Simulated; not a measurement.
# Nb2Cr4, a composed functional: a self-consistent calculation at fixed positions

Program: an electronic-structure code (development build), plane waves with its own PAW datasets. The cell is strained, with displaced atoms. It was generated, and needn't be a real material.

## Input

Lengths are in Å, energies in eV and positions fractional. Keys for the starting density, mixing and convergence are left out.

```yaml
crystal:
  lattice:
    - [-0.051477, 3.464512, 3.412363]
    - [3.442534, -0.107275, 3.468162]
    - [3.42351, 3.501286, -0.088251]
  atoms:
    - { symbol: Nb, position: [0.957856, 0.0287, 0.028349] }
    - { symbol: Nb, position: [0.280505, 0.22991, 0.2571] }
    - { symbol: Cr, position: [0.628088, 0.60319, 0.599766] }
    - { symbol: Cr, position: [0.101983, 0.633872, 0.612879] }
    - { symbol: Cr, position: [0.64777, 0.618503, 0.085212] }
    - { symbol: Cr, position: [0.633962, 0.120139, 0.652966] }
kpoints:
  mp_grid: { grid: [3, 3, 3], shift: [0, 0, 0] }
magnetization:
  spin_polarized: false
scf:
  occupations: { method: fermi_dirac }
hamiltonian:
  pseudopotentials: { kind: paw }
  xc:
    exchange: hjs_pbesol
    correlation: pbesol
    exx: { coeff: 0.163, omega: 0.179 }
basis:
  ecutwfc: 420
```

## Result

The hybrid ran on the mesh above. Its free energy and density were then corrected to a 5×5×5 mesh, by adding the change that a PBEsol run showed between the two meshes.

- Free energy: -22425.8844 eV per cell, -3737.6474 eV per atom (its zero depends on the PAW datasets)
- Valence electrons: 82
- k-points at the start of the run: 14
- Spin: not polarised

Electrons near each atom are the smooth valence density's integral over a sphere (radii in Å: Nb 1.40, Cr 1.40). The spheres may overlap, only waves up to 11 Å⁻¹ are summed, and the values aren't ionic charges.

| Atom | Electrons |
|---|---|
| Nb 1 | 11.38 |
| Nb 2 | 11.34 |
| Cr 3 | 13.98 |
| Cr 4 | 13.92 |
| Cr 5 | 13.97 |
| Cr 6 | 13.98 |

Long-wave Fourier components of the smooth valence density, as its integral over the cell times exp(-iG·r), in electrons:

| h k l | d, Å | Re | Im |
|---|---|---|---|
| 0 1 0 | 4.101 | -6.46 | 4.45 |
| 0 0 1 | 4.072 | -5.85 | 6.71 |
| 1 0 0 | 4.017 | -5.95 | 12.1 |
| 1 1 1 | 3.938 | -7.06 | -6.34 |
| 1 0 1 | 3.534 | -4.15 | 2.66 |
| 1 1 0 | 3.482 | -0.50 | 1.28 |
| 0 1 1 | 3.458 | 1.27 | -3.48 |
| 0 1 -1 | 2.533 | 11.1 | -0.30 |
| 1 -1 0 | 2.497 | 9.78 | -3.09 |
| 1 0 -1 | 2.466 | 10.3 | 3.52 |
| 1 1 2 | 2.447 | 10.6 | -9.73 |
| 1 2 1 | 2.442 | 10.6 | -0.80 |
| 2 1 1 | 2.431 | 10.3 | -7.13 |
| 1 -1 1 | 2.159 | 12.6 | -12.0 |

This state isn't known to be the ground state.
